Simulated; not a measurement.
# RuO2, r2SCAN: a self-consistent calculation at fixed positions

Program: an electronic-structure code (development build), plane waves with its own PAW datasets. The cell is a crystal's, with a point defect. It was generated, and needn't be a real material.

## Input

Lengths are in Å, energies in eV and positions fractional. Keys for the starting density, mixing and convergence are left out.

```yaml
crystal:
  lattice:
    - [1.516131, 2.633331, -0.000165]
    - [-1.515573, 2.633009, -0.005329]
    - [0.009219, -1.761221, 5.535474]
  atoms:
    - { symbol: Ru, position: [0.531792, 0.469014, 0.4983] }
    - { symbol: O, position: [0.195932, 0.215886, 0.717547] }
    - { symbol: O, position: [0.844003, 0.67324, 0.321054] }
kpoints:
  mp_grid: { grid: [7, 7, 3], shift: [0.5, 0.5, 0.0] }
magnetization:
  spin_polarized: false
scf:
  occupations: { method: fermi_dirac }
  lower_state_search: "off"
hamiltonian:
  pseudopotentials: { kind: paw }
  xc: r2scan
basis:
  ecutwfc: 500
```

## Result

- Free energy: -7024.5513 eV per cell, -2341.5171 eV per atom (its zero depends on the PAW datasets)
- Energy extrapolated to zero smearing: -7024.4928 eV per cell
- Valence electrons: 28
- k-points at the start of the run: 74
- Spin: not polarised

Electrons near each atom are the smooth valence density's integral over a sphere (radii in Å: Ru 1.40, O 0.95). The spheres may overlap, only waves up to 11 Å⁻¹ are summed, and the values aren't ionic charges.

| Atom | Electrons |
|---|---|
| Ru 1 | 15.45 |
| O 2 | 5.56 |
| O 3 | 5.69 |

Long-wave Fourier components of the smooth valence density, as its integral over the cell times exp(-iG·r), in electrons:

| h k l | d, Å | Re | Im |
|---|---|---|---|
| 0 0 1 | 5.534 | -16.8 | 0.32 |
| 0 0 2 | 2.767 | 2.44 | 1.79 |
| 1 1 -1 | 2.602 | -8.29 | 0.11 |
| 1 0 0 | 2.596 | -4.55 | 1.20 |
| 0 1 0 | 2.593 | -9.05 | -1.94 |
| 1 1 0 | 2.508 | 0.83 | -1.66 |
| 0 1 -1 | 2.508 | 1.66 | -1.69 |
| 1 0 -1 | 2.504 | 0.14 | -1.64 |
| 1 1 -2 | 2.225 | 12.6 | 2.71 |
| 1 0 1 | 2.222 | 11.3 | -2.45 |
| 0 1 1 | 2.216 | 13.1 | 2.88 |
| 0 1 -2 | 2.064 | -2.38 | 1.40 |
| 1 1 1 | 2.061 | -2.33 | 0.39 |
| 1 0 -2 | 2.058 | -4.82 | 1.48 |

This state isn't known to be the ground state.
